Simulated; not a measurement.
# Ni2Cl4, PBE +U: a self-consistent calculation at fixed positions

Program: an electronic-structure code (development build), plane waves with its own PAW datasets. The cell is a known structure type with other elements put in, at an estimated volume. It was generated, and needn't be a real material.

## Input

Lengths are in Å, energies in eV and positions fractional. Keys for the starting density, mixing and convergence are left out.

```yaml
crystal:
  lattice:
    - [5.55582599, 0.0, 0.0]
    - [0.0, 5.55582599, 0.0]
    - [0.0, 0.0, 3.65213153]
  atoms:
    - { symbol: Ni, position: [0.0, 0.0, 0.0], spin: 2.0 }
    - { symbol: Ni, position: [0.5, 0.5, 0.5], spin: 2.0 }
    - { symbol: Cl, position: [0.304, 0.304, 0.0] }
    - { symbol: Cl, position: [0.696, 0.696, 0.0] }
    - { symbol: Cl, position: [0.804, 0.196, 0.5] }
    - { symbol: Cl, position: [0.196, 0.804, 0.5] }
kpoints:
  mp_grid: { grid: [3, 3, 5], shift: [0.5, 0.5, 0.0] }
magnetization:
  spin_polarized: true
scf:
  occupations: { method: fermi_dirac, width: 0.0817 }
hamiltonian:
  pseudopotentials: { kind: paw }
  xc: pbe
  hubbard:
    projectors: all-electron-ortho-atomic
    sites: [{ species: Ni, l: d, u_eff: 1.59 }]
basis:
  ecutwfc: 420
```

## Result

- Free energy: -16000.0050 eV per cell, -2666.6675 eV per atom (its zero depends on the PAW datasets)
- Energy extrapolated to zero smearing: -16000.0049 eV per cell
- Valence electrons: 64
- k-points at the start of the run: 23 (the crystal's symmetry wasn't imposed)
- Spin: collinear
- Total spin moment of the cell: about 0.0 μB

Electrons near each atom are the smooth valence density's integral over a sphere (radii in Å: Ni 1.38, Cl 1.28). The spheres may overlap, only waves up to 11 Å⁻¹ are summed, and the values aren't ionic charges. The spin moments are the program's own, from other spheres that don't overlap.

| Atom | Electrons | Spin moment, μB |
|---|---|---|
| Ni 1 | 17.37 | -1.46 |
| Ni 2 | 17.37 | 1.46 |
| Cl 3 | 6.27 | 0.05 |
| Cl 4 | 6.27 | 0.05 |
| Cl 5 | 6.27 | -0.05 |
| Cl 6 | 6.27 | -0.05 |

Long-wave Fourier components of the smooth valence density, as its integral over the cell times exp(-iG·r), in electrons:

| h k l | d, Å | Re | Im |
|---|---|---|---|
| 1 1 0 | 3.929 | 31.7 | 0.00 |
| 1 -1 0 | 3.929 | 31.7 | 0.00 |
| 0 1 1 | 3.052 | 22.4 | 0.00 |
| 0 1 -1 | 3.052 | 22.4 | 0.00 |
| 1 0 1 | 3.052 | 22.4 | 0.00 |
| 1 0 -1 | 3.052 | 22.4 | 0.00 |
| 0 2 0 | 2.778 | 16.4 | 0.00 |
| 2 0 0 | 2.778 | 16.4 | 0.00 |
| 1 1 1 | 2.675 | -10.4 | 0.00 |
| 1 1 -1 | 2.675 | -10.4 | 0.00 |
| 1 -1 1 | 2.675 | 10.4 | 0.00 |
| 1 -1 -1 | 2.675 | 10.4 | 0.00 |
| 1 2 0 | 2.485 | 6.02 | 0.00 |
| 1 -2 0 | 2.485 | -6.02 | 0.00 |

This state isn't known to be the ground state.
